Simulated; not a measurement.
# AuGd2Si4Al6, PBE: a self-consistent calculation at fixed positions

Program: an electronic-structure code (development build), plane waves with its own PAW datasets. The cell matches entry 4312596 of the Crystallography Open Database, at 1.020 times its volume per atom.

## Input

Lengths are in Å, energies in eV and positions fractional. Keys for the starting density, mixing and convergence are left out.

```yaml
crystal:
  lattice:
    - [4.202776, 0.0, 0.0]
    - [-2.101388, 3.639711, 0.0]
    - [-2.101388, 1.213237, 16.976933]
  atoms:
    - { symbol: Au, position: [0.0, 0.0, 0.0] }
    - { symbol: Gd, position: [0.43407, 0.56593, 0.30231] }
    - { symbol: Gd, position: [0.56593, 0.43407, 0.69769] }
    - { symbol: Si, position: [0.13538, 0.86462, 0.40614] }
    - { symbol: Si, position: [0.86462, 0.13538, 0.59386] }
    - { symbol: Si, position: [0.73343, 0.26657, 0.20019] }
    - { symbol: Si, position: [0.26657, 0.73343, 0.79981] }
    - { symbol: Al, position: [0.81469, 0.18531, 0.44397] }
    - { symbol: Al, position: [0.18531, 0.81469, 0.55603] }
    - { symbol: Al, position: [0.68268, 0.31732, 0.04794] }
    - { symbol: Al, position: [0.31732, 0.68268, 0.95206] }
    - { symbol: Al, position: [0.05126, 0.94874, 0.15378] }
    - { symbol: Al, position: [0.94874, 0.05126, 0.84622] }
kpoints:
  mp_grid: { grid: [5, 5, 1], shift: [0.5, 0.5, 0.0] }
magnetization:
  spin_polarized: false
scf:
  occupations: { method: fermi_dirac }
  lower_state_search: "off"
hamiltonian:
  pseudopotentials: { kind: paw }
  xc: pbe
basis:
  ecutwfc: 420
```

## Result

- Free energy: -37573.3994 eV per cell, -2890.2615 eV per atom (its zero depends on the PAW datasets)
- Energy extrapolated to zero smearing: -37572.5042 eV per cell
- Valence electrons: 89
- k-points at the start of the run: 9
- Spin: not polarised

Electrons near each atom are the smooth valence density's integral over a sphere (radii in Å: Au 1.40, Gd 1.40, Si 1.40, Al 1.40). The spheres may overlap, only waves up to 11 Å⁻¹ are summed, and the values aren't ionic charges.

| Atom | Electrons |
|---|---|
| Au 1 | 18.27 |
| Gd 2 | 15.87 |
| Gd 3 | 15.87 |
| Si 4 | 3.50 |
| Si 5 | 3.50 |
| Si 6 | 3.46 |
| Si 7 | 3.46 |
| Al 8 | 2.17 |
| Al 9 | 2.17 |
| Al 10 | 2.27 |
| Al 11 | 2.27 |
| Al 12 | 2.13 |
| Al 13 | 2.13 |

Long-wave Fourier components of the smooth valence density, as its integral over the cell times exp(-iG·r), in electrons:

| h k l | d, Å | Re | Im |
|---|---|---|---|
| 0 0 1 | 16.977 | 6.61 | 0.00 |
| 0 0 2 | 8.489 | -5.35 | 0.00 |
| 0 0 3 | 5.659 | 34.9 | 0.00 |
| 0 0 4 | 4.244 | 19.2 | 0.00 |
| 1 0 0 | 3.631 | -5.04 | 0.00 |
| 0 1 0 | 3.631 | -5.04 | 0.00 |
| 1 -1 -1 | 3.631 | -5.01 | 0.00 |
| 1 0 -1 | 3.603 | 24.9 | 0.00 |
| 0 1 1 | 3.603 | 24.9 | 0.00 |
| 1 -1 0 | 3.603 | 24.9 | 0.00 |
| 1 0 1 | 3.499 | 11.2 | 0.00 |
| 0 1 -1 | 3.499 | 11.2 | 0.00 |
| 1 -1 -2 | 3.499 | 11.2 | 0.00 |
| 1 0 -2 | 3.428 | 21.2 | 0.00 |

This state isn't known to be the ground state.
